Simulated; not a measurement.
# CuO, LDA: a self-consistent calculation at fixed positions

Program: an electronic-structure code (development build), plane waves with its own PAW datasets. The cell is a known structure type with other elements put in, at an estimated volume. It was generated, and needn't be a real material.

## Input

Lengths are in Å, energies in eV and positions fractional. Keys for the starting density, mixing and convergence are left out.

```yaml
crystal:
  lattice:
    - [0.0, 2.16392995, 2.16392995]
    - [2.16392995, 0.0, 2.16392995]
    - [2.16392995, 2.16392995, 0.0]
  atoms:
    - { symbol: Cu, position: [0.0, 0.0, 0.0], spin: -0.68 }
    - { symbol: O, position: [0.5, 0.5, 0.5] }
kpoints:
  mp_grid: { grid: [7, 7, 7], shift: [0.0, 0.0, 0.0] }
magnetization:
  spin_polarized: true
scf:
  occupations: { method: fermi_dirac, width: 0.0108 }
  lower_state_search: "off"
hamiltonian:
  pseudopotentials: { kind: paw }
  xc: lda
basis:
  ecutwfc: 420
```

## Result

- Free energy: -7109.1370 eV per cell, -3554.5685 eV per atom (its zero depends on the PAW datasets)
- Valence electrons: 25
- Spin: collinear
- Total spin moment of the cell: about -0.6 μB

Electrons near each atom are the smooth valence density's integral over a sphere (radii in Å: Cu 1.40, O 0.95). The spheres may overlap, only waves up to 11 Å⁻¹ are summed, and the values aren't ionic charges. The spin moments are the program's own, from other spheres that don't overlap.

| Atom | Electrons | Spin moment, μB |
|---|---|---|
| Cu 1 | 18.53 | -0.34 |
| O 2 | 5.60 | -0.22 |

Long-wave Fourier components of the smooth valence density, as its integral over the cell times exp(-iG·r), in electrons:

| h k l | d, Å | Re | Im |
|---|---|---|---|
| 0 0 1 | 2.499 | 9.40 | 0.00 |
| 0 1 0 | 2.499 | 9.40 | 0.00 |
| 1 0 0 | 2.499 | 9.40 | 0.00 |
| 1 1 1 | 2.499 | 9.40 | 0.00 |
| 0 1 1 | 2.164 | 15.3 | 0.00 |
| 1 0 1 | 2.164 | 15.3 | 0.00 |
| 1 1 0 | 2.164 | 15.3 | 0.00 |
| 0 1 -1 | 1.530 | 10.7 | 0.00 |
| 1 0 -1 | 1.530 | 10.7 | 0.00 |
| 1 1 2 | 1.530 | 10.7 | 0.00 |
| 1 2 1 | 1.530 | 10.7 | 0.00 |
| 1 -1 0 | 1.530 | 10.7 | 0.00 |
| 2 1 1 | 1.530 | 10.7 | 0.00 |
| 0 1 2 | 1.305 | 5.94 | 0.00 |

This state isn't known to be the ground state.
